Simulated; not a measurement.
# Fe4Sb4S3Au, PBEsol: a self-consistent calculation at fixed positions

Program: an electronic-structure code (development build), plane waves with its own PAW datasets. The cell is a crystal's, with a point defect. It was generated, and needn't be a real material.

## Input

Lengths are in Å, energies in eV and positions fractional. Keys for the starting density, mixing and convergence are left out.

```yaml
crystal:
  lattice:
    - [5.713173, 0.203656, -0.024746]
    - [0.200612, 5.702898, -0.031502]
    - [2.129283, 0.047095, 5.356724]
  atoms:
    - { symbol: Fe, position: [0.709703, 0.982047, 0.285669] }
    - { symbol: Fe, position: [0.294436, 0.458899, 0.23329] }
    - { symbol: Fe, position: [0.308419, 0.987685, 0.715066] }
    - { symbol: Fe, position: [0.7239, 0.472162, 0.747377] }
    - { symbol: Sb, position: [0.201511, 0.123241, 0.102181] }
    - { symbol: Sb, position: [0.863248, 0.635433, 0.359277] }
    - { symbol: Sb, position: [0.830559, 0.846331, 0.876036] }
    - { symbol: Sb, position: [0.127963, 0.351824, 0.663964] }
    - { symbol: S, position: [0.591835, 0.166831, 0.67688] }
    - { symbol: S, position: [0.356336, 0.643537, 0.818206] }
    - { symbol: Au, position: [0.378549, 0.845125, 0.297161] }
    - { symbol: S, position: [0.659645, 0.31768, 0.159889] }
kpoints:
  mp_grid: { grid: [4, 3, 4], shift: [0.5, 0.5, 0.5] }
magnetization:
  spin_polarized: false
scf:
  occupations: { method: fermi_dirac, width: 0.0106 }
  lower_state_search: "off"
hamiltonian:
  pseudopotentials: { kind: paw }
  xc: pbesol
basis:
  ecutwfc: 420
```

## Result

- Free energy: -59084.1852 eV per cell, -4923.6821 eV per atom (its zero depends on the PAW datasets)
- Energy extrapolated to zero smearing: -59084.1834 eV per cell
- Valence electrons: 161
- k-points at the start of the run: 24
- Spin: not polarised

Electrons near each atom are the smooth valence density's integral over a sphere (radii in Å: Fe 1.40, Sb 1.40, S 1.32, Au 1.40). The spheres may overlap, only waves up to 11 Å⁻¹ are summed, and the values aren't ionic charges.

| Atom | Electrons |
|---|---|
| Fe 1 | 17.37 |
| Fe 2 | 16.83 |
| Fe 3 | 17.38 |
| Fe 4 | 17.08 |
| Sb 5 | 13.81 |
| Sb 6 | 13.61 |
| Sb 7 | 13.38 |
| Sb 8 | 13.63 |
| S 9 | 6.09 |
| S 10 | 5.72 |
| Au 11 | 18.63 |
| S 12 | 5.76 |

Long-wave Fourier components of the smooth valence density, as its integral over the cell times exp(-iG·r), in electrons:

| h k l | d, Å | Re | Im |
|---|---|---|---|
| 0 1 0 | 5.692 | 7.63 | 6.31 |
| 0 0 1 | 5.366 | -2.99 | -8.62 |
| 1 0 0 | 5.309 | -9.36 | -7.99 |
| 1 0 1 | 4.737 | -5.44 | 7.88 |
| 1 1 0 | 4.025 | -25.2 | -10.9 |
| 0 1 -1 | 3.925 | -4.30 | 3.46 |
| 0 1 1 | 3.884 | 17.4 | -11.1 |
| 1 -1 0 | 3.754 | 2.58 | -2.88 |
| 1 1 1 | 3.739 | 31.2 | 6.16 |
| 1 -1 1 | 3.550 | 44.0 | 1.44 |
| 1 0 -1 | 3.230 | 8.01 | -10.3 |
| 1 1 -1 | 2.870 | -13.9 | 1.80 |
| 1 0 2 | 2.850 | -12.0 | 4.82 |
| 0 2 0 | 2.846 | 28.5 | 20.7 |

This state isn't known to be the ground state.
